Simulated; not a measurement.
# TlAg3, PBE: a self-consistent calculation at fixed positions

Program: an electronic-structure code (development build), plane waves with its own PAW datasets. The cell is a known structure type with other elements put in, then strained and with its atoms displaced. It was generated, and needn't be a real material.

## Input

Lengths are in Å, energies in eV and positions fractional. Keys for the starting density, mixing and convergence are left out.

```yaml
crystal:
  lattice:
    - [-0.040031, 4.314935, 0.044037]
    - [4.314965, -0.040031, 0.082987]
    - [2.062436, 2.097637, -3.736674]
  atoms:
    - { symbol: Tl, position: [0.996964, 0.998454, 0.014258] }
    - { symbol: Ag, position: [0.772753, 0.264807, 0.468015] }
    - { symbol: Ag, position: [0.250816, 0.764305, 0.491811] }
    - { symbol: Ag, position: [0.522053, 0.489121, 0.985774] }
kpoints:
  mp_grid: { grid: [5, 5, 5], shift: [0.0, 0.0, 0.0] }
magnetization:
  spin_polarized: false
scf:
  occupations: { method: fermi_dirac }
  lower_state_search: "off"
hamiltonian:
  pseudopotentials: { kind: paw }
  xc: pbe
basis:
  ecutwfc: 420
```

## Result

- Free energy: -34214.9470 eV per cell, -8553.7367 eV per atom (its zero depends on the PAW datasets)
- Energy extrapolated to zero smearing: -34214.9264 eV per cell
- Valence electrons: 70
- k-points at the start of the run: 63
- Spin: not polarised

Electrons near each atom are the smooth valence density's integral over a sphere (radii in Å: Tl 1.40, Ag 1.40). The spheres may overlap, only waves up to 11 Å⁻¹ are summed, and the values aren't ionic charges.

| Atom | Electrons |
|---|---|
| Tl 1 | 11.47 |
| Ag 2 | 18.18 |
| Ag 3 | 18.16 |
| Ag 4 | 18.14 |

Long-wave Fourier components of the smooth valence density, as its integral over the cell times exp(-iG·r), in electrons:

| h k l | d, Å | Re | Im |
|---|---|---|---|
| 0 1 0 | 3.815 | -6.02 | -0.92 |
| 0 0 1 | 3.797 | -5.79 | -3.12 |
| 1 0 0 | 3.785 | -3.87 | 2.02 |
| 1 0 1 | 3.717 | -5.83 | 0.13 |
| 0 1 1 | 3.688 | -7.93 | -2.99 |
| 1 -1 0 | 3.079 | -5.97 | -3.04 |
| 1 1 1 | 3.021 | -5.72 | 0.82 |
| 1 1 0 | 2.414 | 36.2 | -4.02 |
| 1 -1 1 | 2.407 | 36.1 | 1.34 |
| 1 -1 -1 | 2.377 | 35.1 | -4.72 |
| 1 1 2 | 2.317 | 34.6 | 2.09 |
| 0 1 -1 | 2.221 | -3.56 | 0.34 |
| 1 0 -1 | 2.204 | -7.39 | 3.18 |
| 1 0 2 | 2.163 | -6.40 | -1.34 |

This state isn't known to be the ground state.
